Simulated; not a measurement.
# Si6Sm3Ag6, PBE: a self-consistent calculation at fixed positions

Program: an electronic-structure code (development build), plane waves with its own PAW datasets. The cell is a slab in vacuum. It was generated, and needn't be a real material.

## Input

Lengths are in Å, energies in eV and positions fractional. Keys for the starting density, mixing and convergence are left out.

```yaml
crystal:
  lattice:
    - [6.021041, 0.0, 0.0]
    - [-1.413746, 3.882578, 0.0]
    - [0.0, 0.0, 23.899462]
  atoms:
    - { symbol: Si, position: [0.40199, 0.639889, 0.079578] }
    - { symbol: Si, position: [0.615312, 0.733286, 0.244873] }
    - { symbol: Si, position: [0.902733, 0.930041, 0.410224] }
    - { symbol: Si, position: [0.962591, 0.451769, 0.111325] }
    - { symbol: Si, position: [0.222837, 0.631485, 0.279007] }
    - { symbol: Si, position: [0.480494, 0.689436, 0.447722] }
    - { symbol: Sm, position: [0.084437, 0.008502, 0.017579] }
    - { symbol: Sm, position: [0.287971, 0.144912, 0.193376] }
    - { symbol: Sm, position: [0.587768, 0.257645, 0.347138] }
    - { symbol: Ag, position: [0.606409, 0.317329, 0.068966] }
    - { symbol: Ag, position: [0.837852, 0.400787, 0.223766] }
    - { symbol: Ag, position: [0.091168, 0.552903, 0.373298] }
    - { symbol: Ag, position: [0.741124, 0.837049, 0.133323] }
    - { symbol: Ag, position: [0.953172, 0.954152, 0.302191] }
    - { symbol: Ag, position: [0.269458, 0.168928, 0.469998] }
kpoints:
  mp_grid: { grid: [3, 5, 1], shift: [0.0, 0.0, 0.0] }
magnetization:
  spin_polarized: false
scf:
  occupations: { method: fermi_dirac }
  lower_state_search: "off"
hamiltonian:
  pseudopotentials: { kind: paw }
  xc: pbe
basis:
  ecutwfc: 420
```

## Result

- Free energy: -74076.7121 eV per cell, -4938.4475 eV per atom (its zero depends on the PAW datasets)
- Energy extrapolated to zero smearing: -74075.4592 eV per cell
- Valence electrons: 186
- k-points at the start of the run: 8
- Spin: not polarised

Electrons near each atom are the smooth valence density's integral over a sphere (radii in Å: Si 1.40, Sm 1.40, Ag 1.40). The spheres may overlap, only waves up to 11 Å⁻¹ are summed, and the values aren't ionic charges.

| Atom | Electrons |
|---|---|
| Si 1 | 3.83 |
| Si 2 | 3.75 |
| Si 3 | 3.42 |
| Si 4 | 3.61 |
| Si 5 | 3.63 |
| Si 6 | 3.41 |
| Sm 7 | 13.68 |
| Sm 8 | 13.73 |
| Sm 9 | 13.71 |
| Ag 10 | 18.60 |
| Ag 11 | 18.38 |
| Ag 12 | 18.40 |
| Ag 13 | 18.47 |
| Ag 14 | 18.45 |
| Ag 15 | 18.22 |

Long-wave Fourier components of the smooth valence density, as the integral over the cell of the density times exp(-iG·r), in electrons:

| h k l | d, Å | Re | Im |
|---|---|---|---|
| 0 0 1 | 23.899 | 5.96 | -121 |
| 0 0 2 | 11.950 | -7.20 | -1.12 |
| 0 0 3 | 7.966 | 8.07 | -31.6 |
| 0 0 4 | 5.975 | -2.26 | -9.85 |
| 1 0 0 | 5.658 | 17.9 | 7.58 |
| 1 0 1 | 5.505 | 11.0 | 11.7 |
| 1 0 -1 | 5.505 | -25.4 | 43.4 |
| 1 0 2 | 5.114 | 9.07 | -5.84 |
| 1 0 -2 | 5.114 | -38.7 | -45.3 |
| 0 0 5 | 4.780 | -2.05 | -10.1 |
| 1 0 3 | 4.613 | 16.1 | 19.6 |
| 1 0 -3 | 4.613 | 24.3 | -12.9 |
| 1 0 4 | 4.108 | 31.2 | -20.1 |
| 1 0 -4 | 4.108 | -11.2 | -19.4 |

This state isn't known to be the ground state. Spin polarisation was switched off, and a magnetic state may lie much lower.
